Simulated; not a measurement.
# NHo, PBE: a self-consistent calculation at fixed positions

Program: an electronic-structure code (development build), plane waves with its own PAW datasets. The cell is a known structure type with other elements put in, then strained and with its atoms displaced. It was generated, and needn't be a real material.

## Input

Lengths are in Å, energies in eV and positions fractional. Keys for the starting density, mixing and convergence are left out.

```yaml
crystal:
  lattice:
    - [0.068964, 2.47497, 2.479053]
    - [2.564962, -0.015894, 2.56391]
    - [2.575755, 2.57062, -0.026686]
  atoms:
    - { symbol: "N", position: [0.485106, 0.499222, 0.504253] }
    - { symbol: Ho, position: [0.994445, 0.008446, 0.010242] }
kpoints:
  mp_grid: { grid: [6, 6, 6], shift: [0.0, 0.5, 0.5] }
magnetization:
  spin_polarized: false
scf:
  occupations: { method: fermi_dirac }
  lower_state_search: "off"
hamiltonian:
  pseudopotentials: { kind: paw }
  xc: pbe
basis:
  ecutwfc: 420
```

## Result

- Free energy: -11703.4226 eV per cell, -5851.7113 eV per atom (its zero depends on the PAW datasets)
- Energy extrapolated to zero smearing: -11703.1137 eV per cell
- Valence electrons: 26
- k-points at the start of the run: 108
- Spin: not polarised

Electrons near each atom are the smooth valence density's integral over a sphere (radii in Å: N 1.02, Ho 1.40). The spheres may overlap, only waves up to 11 Å⁻¹ are summed, and the values aren't ionic charges.

| Atom | Electrons |
|---|---|
| N 1 | 4.68 |
| Ho 2 | 18.92 |

Long-wave Fourier components of the smooth valence density, as its integral over the cell times exp(-iG·r), in electrons:

| h k l | d, Å | Re | Im |
|---|---|---|---|
| 0 0 1 | 2.976 | 9.99 | -0.78 |
| 0 1 0 | 2.959 | 9.97 | -0.73 |
| 1 1 1 | 2.935 | 9.90 | -1.35 |
| 1 0 0 | 2.830 | 9.73 | 0.14 |
| 0 1 1 | 2.534 | 14.8 | -1.45 |
| 1 1 0 | 2.532 | 14.8 | 0.08 |
| 1 0 1 | 2.528 | 14.8 | -0.15 |
| 0 1 -1 | 1.830 | 9.97 | 0.15 |
| 1 1 2 | 1.819 | 9.79 | -1.13 |
| 1 2 1 | 1.813 | 9.75 | -0.98 |
| 1 0 -1 | 1.770 | 9.41 | 0.97 |
| 1 -1 0 | 1.762 | 9.35 | 0.82 |
| 2 1 1 | 1.750 | 9.26 | -0.12 |
| 1 0 2 | 1.554 | 5.34 | -0.65 |

This state isn't known to be the ground state.
